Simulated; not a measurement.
# Cs4Ag2Bi2, a composed functional: a self-consistent calculation at fixed positions

Program: an electronic-structure code (development build), plane waves with its own PAW datasets. The cell is a known structure type with other elements put in, at an estimated volume. It was generated, and needn't be a real material.

## Input

Lengths are in Å, energies in eV and positions fractional. Keys for the starting density, mixing and convergence are left out.

```yaml
crystal:
  lattice:
    - [5.592659, 4.440914, 0.0]
    - [5.592659, -4.440914, 0.0]
    - [0.0, 0.0, -6.728333]
  atoms:
    - { symbol: Cs, position: [0.6822, 0.9744, 0.76] }
    - { symbol: Cs, position: [0.3178, 0.0256, 0.26] }
    - { symbol: Cs, position: [0.9744, 0.6822, 0.24] }
    - { symbol: Cs, position: [0.0256, 0.3178, 0.74] }
    - { symbol: Ag, position: [0.5023, 0.5023, 0.0] }
    - { symbol: Ag, position: [0.4977, 0.4977, 0.5] }
    - { symbol: Bi, position: [0.237, 0.763, 0.75] }
    - { symbol: Bi, position: [0.763, 0.237, 0.25] }
kpoints:
  mp_grid: { grid: [3, 3, 3], shift: [0.5, 0.5, 0.5] }
magnetization:
  spin_polarized: false
scf:
  occupations: { method: fermi_dirac, width: 0.0107 }
  lower_state_search: "off"
hamiltonian:
  pseudopotentials: { kind: paw }
  xc: { exchange: r2scan, correlation: pbesol }
basis:
  ecutwfc: 500
```

## Result

- Free energy: -62863.8092 eV per cell, -7857.9762 eV per atom (its zero depends on the PAW datasets)
- Energy extrapolated to zero smearing: -62863.8092 eV per cell
- Valence electrons: 104
- k-points at the start of the run: 8
- Spin: not polarised

Electrons near each atom are the smooth valence density's integral over a sphere (radii in Å: Cs 1.40, Ag 1.40, Bi 1.40). The spheres may overlap, only waves up to 11 Å⁻¹ are summed, and the values aren't ionic charges.

| Atom | Electrons |
|---|---|
| Cs 1 | 6.70 |
| Cs 2 | 6.70 |
| Cs 3 | 6.70 |
| Cs 4 | 6.70 |
| Ag 5 | 17.98 |
| Ag 6 | 17.98 |
| Bi 7 | 12.95 |
| Bi 8 | 12.95 |

Long-wave Fourier components of the smooth valence density, as its integral over the cell times exp(-iG·r), in electrons:

| h k l | d, Å | Re | Im |
|---|---|---|---|
| 0 1 0 | 6.956 | -24.8 | 0.00 |
| 1 0 0 | 6.956 | -24.8 | 0.00 |
| 1 1 0 | 5.593 | 44.6 | 0.00 |
| 0 1 1 | 4.836 | -14.9 | 1.22 |
| 0 1 -1 | 4.836 | 14.9 | 1.22 |
| 1 0 1 | 4.836 | 14.9 | 1.22 |
| 1 0 -1 | 4.836 | -14.9 | 1.22 |
| 1 -1 0 | 4.441 | 3.65 | 0.00 |
| 1 1 1 | 4.301 | 0.00 | 0.17 |
| 1 1 -1 | 4.301 | 0.00 | 0.17 |
| 1 -1 1 | 3.706 | -13.1 | 0.00 |
| 1 -1 -1 | 3.706 | 13.1 | 0.00 |
| 0 2 0 | 3.478 | 12.0 | 0.00 |
| 2 0 0 | 3.478 | 12.0 | 0.00 |

This state isn't known to be the ground state.
